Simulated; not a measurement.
# Si4Mn4Ce2, r2SCAN: a self-consistent calculation at fixed positions

Program: an electronic-structure code (development build), plane waves with its own PAW datasets. The cell is a known structure type with other elements put in, at an estimated volume. It was generated, and needn't be a real material.

## Input

Lengths are in Å, energies in eV and positions fractional. Keys for the starting density, mixing and convergence are left out.

```yaml
crystal:
  lattice:
    - [0.0, 8.07994951, 0.0]
    - [4.03997476, 0.0, 0.0]
    - [2.01998738, 2.01998738, -5.38302963]
  atoms:
    - { symbol: Si, position: [0.1875, 0.375, 0.25] }
    - { symbol: Si, position: [0.6875, 0.375, 0.25] }
    - { symbol: Si, position: [0.3125, 0.625, 0.75] }
    - { symbol: Si, position: [0.8125, 0.625, 0.75] }
    - { symbol: Mn, position: [0.375, 0.25, 0.5], spin: 4.5 }
    - { symbol: Mn, position: [0.875, 0.25, 0.5], spin: 4.5 }
    - { symbol: Mn, position: [0.125, 0.75, 0.5], spin: 4.5 }
    - { symbol: Mn, position: [0.625, 0.75, 0.5], spin: 4.5 }
    - { symbol: Ce, position: [0.0, 0.0, 0.0], spin: 1.0 }
    - { symbol: Ce, position: [0.5, 0.0, 0.0], spin: 1.0 }
kpoints:
  mp_grid: { grid: [3, 5, 4], shift: [0.5, 0.0, 0.0] }
magnetization:
  spin_polarized: true
scf:
  occupations: { method: fermi_dirac }
hamiltonian:
  pseudopotentials: { kind: paw }
  xc: r2scan
basis:
  ecutwfc: 500
```

## Result

- Free energy: -31357.6279 eV per cell, -3135.7628 eV per atom (its zero depends on the PAW datasets)
- Energy extrapolated to zero smearing: -31357.4790 eV per cell
- Valence electrons: 100
- k-points at the start of the run: 31 (the crystal's symmetry wasn't imposed)
- Spin: collinear
- Total spin moment of the cell: about -1.7 μB

Electrons near each atom are the smooth valence density's integral over a sphere (radii in Å: Si 1.40, Mn 1.40, Ce 1.40). The spheres may overlap, only waves up to 11 Å⁻¹ are summed, and the values aren't ionic charges. The spin moments are the program's own, from other spheres that don't overlap.

| Atom | Electrons | Spin moment, μB |
|---|---|---|
| Si 1 | 3.65 | 0.01 |
| Si 2 | 3.65 | 0.01 |
| Si 3 | 3.66 | 0.01 |
| Si 4 | 3.66 | 0.01 |
| Mn 5 | 14.58 | -3.22 |
| Mn 6 | 14.58 | -3.22 |
| Mn 7 | 14.58 | 3.25 |
| Mn 8 | 14.58 | 3.25 |
| Ce 9 | 9.31 | -0.84 |
| Ce 10 | 9.31 | -0.84 |

Long-wave Fourier components of the smooth valence density, as its integral over the cell times exp(-iG·r), in electrons:

| h k l | d, Å | Re | Im |
|---|---|---|---|
| 0 0 1 | 5.383 | -35.6 | -0.01 |
| 0 1 0 | 3.782 | 7.45 | 0.01 |
| 0 1 1 | 3.782 | 7.45 | 0.00 |
| 2 0 1 | 3.782 | 7.45 | 0.00 |
| 2 0 0 | 3.782 | 7.45 | 0.00 |
| 2 1 1 | 2.857 | -28.3 | 0.00 |
| 2 -1 0 | 2.857 | -28.3 | 0.00 |
| 0 0 2 | 2.692 | 42.6 | 0.00 |
| 0 1 2 | 2.683 | 9.58 | -0.01 |
| 0 1 -1 | 2.683 | 9.58 | 0.02 |
| 2 0 2 | 2.683 | 9.61 | 0.00 |
| 2 0 -1 | 2.683 | 9.61 | 0.00 |
| 2 1 2 | 2.523 | 43.1 | -0.01 |
| 2 -1 1 | 2.523 | 43.1 | 0.00 |

This state isn't known to be the ground state. An open f shell has many self-consistent states, and a run often ends in a higher one.
